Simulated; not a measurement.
# AlGeSrGa, PBE: a self-consistent calculation at fixed positions

Program: an electronic-structure code (development build), plane waves with its own PAW datasets. The cell is a known structure type with other elements put in, at an estimated volume. It was generated, and needn't be a real material.

## Input

Lengths are in Å, energies in eV and positions fractional. Keys for the starting density, mixing and convergence are left out.

```yaml
crystal:
  lattice:
    - [2.220155, 3.84542, 0.0]
    - [-2.220155, 3.84542, 0.0]
    - [0.0, 0.0, 5.245274]
  atoms:
    - { symbol: Al, position: [0.6667, 0.6666, 0.9067] }
    - { symbol: Ge, position: [0.3333, 0.3334, 0.4352] }
    - { symbol: Sr, position: [0.0, 0.0, 0.0] }
    - { symbol: Ga, position: [0.6667, 0.6666, 0.5567] }
kpoints:
  mp_grid: { grid: [5, 5, 4], shift: [0.0, 0.0, 0.5] }
magnetization:
  spin_polarized: false
scf:
  occupations: { method: fermi_dirac, width: 0.018 }
  lower_state_search: "off"
hamiltonian:
  pseudopotentials: { kind: paw }
  xc: pbe
basis:
  ecutwfc: 420
```

## Result

- Free energy: -12154.3986 eV per cell, -3038.5996 eV per atom (its zero depends on the PAW datasets)
- Energy extrapolated to zero smearing: -12154.3973 eV per cell
- Valence electrons: 40
- k-points at the start of the run: 30
- Spin: not polarised

Electrons near each atom are the smooth valence density's integral over a sphere (radii in Å: Al 1.40, Ge 1.40, Sr 1.40, Ga 1.40). The spheres may overlap, only waves up to 11 Å⁻¹ are summed, and the values aren't ionic charges.

| Atom | Electrons |
|---|---|
| Al 1 | 3.01 |
| Ge 2 | 12.74 |
| Sr 3 | 8.27 |
| Ga 4 | 12.44 |

Long-wave Fourier components of the smooth valence density, as its integral over the cell times exp(-iG·r), in electrons:

| h k l | d, Å | Re | Im |
|---|---|---|---|
| 0 0 1 | 5.245 | -12.8 | 0.16 |
| 0 1 0 | 3.845 | -5.29 | 0.40 |
| 1 0 0 | 3.845 | -5.28 | 0.40 |
| 1 1 0 | 3.845 | -5.28 | -0.40 |
| 0 1 1 | 3.101 | 6.86 | 0.89 |
| 0 1 -1 | 3.101 | 19.9 | 0.59 |
| 1 0 1 | 3.101 | 6.84 | 0.89 |
| 1 0 -1 | 3.101 | 19.9 | 0.59 |
| 1 1 1 | 3.101 | 19.9 | -0.59 |
| 1 1 -1 | 3.101 | 6.84 | -0.89 |
| 0 0 2 | 2.623 | 16.3 | 1.06 |
| 1 2 0 | 2.220 | 18.2 | 0.00 |
| 1 -1 0 | 2.220 | 18.2 | 0.00 |
| 2 1 0 | 2.220 | 18.2 | 0.00 |

This state isn't known to be the ground state.
